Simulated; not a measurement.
# RbCdF3, r2SCAN: a self-consistent calculation at fixed positions

Program: an electronic-structure code (development build), plane waves with its own PAW datasets. The cell is a known structure type with other elements put in, then strained and with its atoms displaced. It was generated, and needn't be a real material.

## Input

Lengths are in Å, energies in eV and positions fractional. Keys for the starting density, mixing and convergence are left out.

```yaml
crystal:
  lattice:
    - [4.543753, 0.091433, -0.093136]
    - [0.091433, 4.502335, 0.08668]
    - [-0.093136, 0.08668, 4.451974]
  atoms:
    - { symbol: Rb, position: [0.03035, 0.07151, 0.936008] }
    - { symbol: Cd, position: [0.490017, 0.474753, 0.45815] }
    - { symbol: F, position: [0.985318, 0.48573, 0.474098] }
    - { symbol: F, position: [0.552225, 0.952385, 0.511803] }
    - { symbol: F, position: [0.505188, 0.508449, 0.003677] }
kpoints:
  mp_grid: { grid: [4, 4, 4], shift: [0.5, 0.0, 0.5] }
magnetization:
  spin_polarized: false
scf:
  occupations: { method: fermi_dirac, width: 0.0458 }
  lower_state_search: "off"
hamiltonian:
  pseudopotentials: { kind: paw }
  xc: r2scan
basis:
  ecutwfc: 500
```

## Result

- Free energy: -13979.7869 eV per cell, -2795.9574 eV per atom (its zero depends on the PAW datasets)
- Energy extrapolated to zero smearing: -13979.7869 eV per cell
- Valence electrons: 50
- k-points at the start of the run: 32
- Spin: not polarised

Electrons near each atom are the smooth valence density's integral over a sphere (radii in Å: Rb 1.40, Cd 1.40, F 0.96). The spheres may overlap, only waves up to 11 Å⁻¹ are summed, and the values aren't ionic charges.

| Atom | Electrons |
|---|---|
| Rb 1 | 7.45 |
| Cd 2 | 18.65 |
| F 3 | 6.71 |
| F 4 | 6.71 |
| F 5 | 6.74 |

Long-wave Fourier components of the smooth valence density, as the integral over the cell of the density times exp(-iG·r), in electrons:

| h k l | d, Å | Re | Im |
|---|---|---|---|
| 1 0 0 | 4.538 | -16.4 | 0.71 |
| 0 1 0 | 4.497 | -17.3 | -3.55 |
| 0 0 1 | 4.447 | -16.4 | -2.55 |
| 1 1 0 | 3.263 | 11.7 | -1.01 |
| 1 0 -1 | 3.246 | 11.7 | -6.35 |
| 0 1 1 | 3.227 | 11.6 | 6.14 |
| 1 -1 0 | 3.130 | 13.4 | 3.25 |
| 1 0 1 | 3.110 | 11.4 | 1.98 |
| 0 1 -1 | 3.100 | 11.2 | -7.00 |
| 1 1 -1 | 2.633 | 4.81 | -2.48 |
| 1 -1 -1 | 2.631 | 6.45 | 0.54 |
| 1 1 1 | 2.628 | 7.49 | -5.90 |
| 1 -1 1 | 2.493 | 4.42 | -2.42 |
| 2 0 0 | 2.269 | 25.7 | -1.81 |

This state isn't known to be the ground state.
